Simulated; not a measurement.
# Ga8O16H8Au, r2SCAN: a self-consistent calculation at fixed positions

Program: an electronic-structure code (development build), plane waves with its own PAW datasets. The cell is a crystal's, with a point defect. It was generated, and needn't be a real material.

## Input

Lengths are in Å, energies in eV and positions fractional. Keys for the starting density, mixing and convergence are left out.

```yaml
crystal:
  lattice:
    - [10.311415, -0.255189, 0.146261]
    - [-0.155024, 5.797069, 0.07313]
    - [0.067573, 0.055617, 4.247244]
  atoms:
    - { symbol: Ga, position: [0.349697, 0.133562, 0.545678] }
    - { symbol: Ga, position: [0.360395, 0.607803, 0.524813] }
    - { symbol: Ga, position: [0.155057, 0.38833, 0.030872] }
    - { symbol: Ga, position: [0.143853, 0.887754, 0.069635] }
    - { symbol: Ga, position: [0.848311, 0.116011, 0.959155] }
    - { symbol: Ga, position: [0.847087, 0.630565, 0.950427] }
    - { symbol: Ga, position: [0.633706, 0.395837, 0.449785] }
    - { symbol: Ga, position: [0.644331, 0.869124, 0.471966] }
    - { symbol: O, position: [0.188765, 0.104475, 0.297351] }
    - { symbol: O, position: [0.197089, 0.609881, 0.294092] }
    - { symbol: O, position: [0.305294, 0.364507, 0.815103] }
    - { symbol: O, position: [0.30055, 0.875703, 0.824806] }
    - { symbol: O, position: [0.686432, 0.124946, 0.223787] }
    - { symbol: O, position: [0.687264, 0.621586, 0.189209] }
    - { symbol: O, position: [0.81447, 0.379382, 0.715139] }
    - { symbol: O, position: [0.808517, 0.872727, 0.689566] }
    - { symbol: O, position: [0.442648, 0.366065, 0.29445] }
    - { symbol: O, position: [0.446638, 0.883377, 0.307152] }
    - { symbol: O, position: [0.041806, 0.118702, 0.801363] }
    - { symbol: O, position: [0.057833, 0.6131, 0.799832] }
    - { symbol: O, position: [0.940022, 0.37574, 0.193442] }
    - { symbol: O, position: [0.949914, 0.873755, 0.208119] }
    - { symbol: O, position: [0.55322, 0.123039, 0.696532] }
    - { symbol: O, position: [0.55605, 0.636724, 0.673708] }
    - { symbol: H, position: [0.430791, 0.361237, 0.079502] }
    - { symbol: H, position: [0.424617, 0.893531, 0.086242] }
    - { symbol: H, position: [0.077603, 0.125444, 0.576106] }
    - { symbol: H, position: [0.079507, 0.63482, 0.613492] }
    - { symbol: H, position: [0.919796, 0.388738, 0.356597] }
    - { symbol: H, position: [0.919804, 0.879184, 0.397421] }
    - { symbol: H, position: [0.568204, 0.134338, 0.916683] }
    - { symbol: H, position: [0.568382, 0.615357, 0.895836] }
    - { symbol: Au, position: [0.054943, 0.364058, 0.591628] }
kpoints:
  mp_grid: { grid: [2, 3, 4], shift: [0.5, 0.5, 0.0] }
magnetization:
  spin_polarized: false
scf:
  occupations: { method: fermi_dirac, width: 0.0567 }
  lower_state_search: "off"
hamiltonian:
  pseudopotentials: { kind: paw }
  xc: r2scan
basis:
  ecutwfc: 500
```

## Result

- Free energy: -52693.8197 eV per cell, -1596.7824 eV per atom (its zero depends on the PAW datasets)
- Energy extrapolated to zero smearing: -52693.8181 eV per cell
- Valence electrons: 227
- k-points at the start of the run: 12
- Spin: not polarised

Electrons near each atom are the smooth valence density's integral over a sphere (radii in Å: Ga 1.40, O 0.95, H 0.66, Au 1.40). The spheres may overlap, only waves up to 11 Å⁻¹ are summed, and the values aren't ionic charges.

| Atom | Electrons |
|---|---|
| Ga 1 | 13.09 |
| Ga 2 | 12.87 |
| Ga 3 | 13.98 |
| Ga 4 | 13.55 |
| Ga 5 | 12.99 |
| Ga 6 | 13.26 |
| Ga 7 | 13.27 |
| Ga 8 | 13.48 |
| O 9 | 5.95 |
| O 10 | 5.89 |
| O 11 | 5.92 |
| O 12 | 5.78 |
| O 13 | 5.83 |
| O 14 | 5.90 |
| O 15 | 5.84 |
| O 16 | 5.87 |
| O 17 | 6.06 |
| O 18 | 5.97 |
| O 19 | 6.36 |
| O 20 | 6.45 |
| O 21 | 6.27 |
| O 22 | 6.08 |
| O 23 | 5.98 |
| O 24 | 6.08 |
| H 25 | 1.18 |
| H 26 | 1.06 |
| H 27 | 1.25 |
| H 28 | 1.67 |
| H 29 | 2.03 |
| H 30 | 1.43 |
| H 31 | 1.10 |
| H 32 | 1.08 |
| Au 33 | 20.56 |

Long-wave Fourier components of the smooth valence density, as its integral over the cell times exp(-iG·r), in electrons:

| h k l | d, Å | Re | Im |
|---|---|---|---|
| 1 0 0 | 10.297 | 15.1 | -6.53 |
| 0 1 0 | 5.790 | -11.7 | -11.9 |
| 1 -1 0 | 5.163 | 0.33 | 14.4 |
| 2 0 0 | 5.149 | -6.30 | -10.5 |
| 1 1 0 | 4.938 | -14.7 | -6.31 |
| 0 0 1 | 4.245 | -12.6 | 5.78 |
| 1 0 1 | 3.968 | 40.4 | 11.6 |
| 2 -1 0 | 3.951 | -2.87 | 14.4 |
| 1 0 -1 | 3.882 | 40.3 | -5.22 |
| 2 1 0 | 3.752 | -9.63 | -2.42 |
| 0 1 1 | 3.468 | 14.4 | 1.78 |
| 3 0 0 | 3.432 | 4.25 | -7.41 |
| 0 1 -1 | 3.380 | 1.32 | 11.8 |
| 2 0 1 | 3.326 | -27.7 | 13.2 |

This state isn't known to be the ground state.
